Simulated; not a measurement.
# HoBi, r2SCAN: a self-consistent calculation at fixed positions

Program: an electronic-structure code (development build), plane waves with its own PAW datasets. The cell is a known structure type with other elements put in, then strained and with its atoms displaced. It was generated, and needn't be a real material.

## Input

Lengths are in Å, energies in eV and positions fractional. Keys for the starting density, mixing and convergence are left out.

```yaml
crystal:
  lattice:
    - [-0.059908, 2.949246, 2.856825]
    - [2.842645, -0.016362, 2.813278]
    - [2.835639, 2.898693, -0.009355]
  atoms:
    - { symbol: Ho, position: [0.992045, 0.930536, 0.073422] }
    - { symbol: Bi, position: [0.505134, 0.505562, 0.494836] }
kpoints:
  mp_grid: { grid: [5, 5, 5], shift: [0.5, 0.0, 0.5] }
magnetization:
  spin_polarized: false
scf:
  occupations: { method: fermi_dirac, width: 0.1078 }
  lower_state_search: standard
hamiltonian:
  pseudopotentials: { kind: paw }
  xc: r2scan
basis:
  ecutwfc: 500
```

## Result

- Free energy: -23739.3793 eV per cell, -11869.6897 eV per atom (its zero depends on the PAW datasets)
- Energy extrapolated to zero smearing: -23739.1894 eV per cell
- Valence electrons: 36
- k-points at the start of the run: 63
- Spin: not polarised

Electrons near each atom are the smooth valence density's integral over a sphere (radii in Å: Ho 1.40, Bi 1.40). The spheres may overlap, only waves up to 11 Å⁻¹ are summed, and the values aren't ionic charges.

| Atom | Electrons |
|---|---|
| Ho 1 | 19.23 |
| Bi 2 | 13.37 |

Long-wave Fourier components of the smooth valence density, as its integral over the cell times exp(-iG·r), in electrons:

| h k l | d, Å | Re | Im |
|---|---|---|---|
| 1 0 0 | 3.384 | 5.62 | 1.03 |
| 0 1 0 | 3.316 | 4.27 | 6.43 |
| 0 0 1 | 3.307 | 4.11 | -6.72 |
| 1 1 1 | 3.292 | 5.63 | 0.67 |
| 1 0 1 | 2.931 | 20.0 | -5.31 |
| 0 1 1 | 2.868 | 20.7 | -0.35 |
| 1 1 0 | 2.839 | 18.9 | 5.55 |
| 1 -1 0 | 2.074 | 13.6 | -3.68 |
| 2 1 1 | 2.051 | 14.1 | 0.42 |
| 1 0 -1 | 2.037 | 12.7 | 4.40 |
| 0 1 -1 | 2.028 | 10.3 | 7.15 |
| 1 1 2 | 2.027 | 13.0 | -4.05 |
| 1 2 1 | 2.000 | 12.6 | 3.88 |
| 2 0 1 | 1.779 | 4.21 | -2.71 |

This state isn't known to be the ground state.
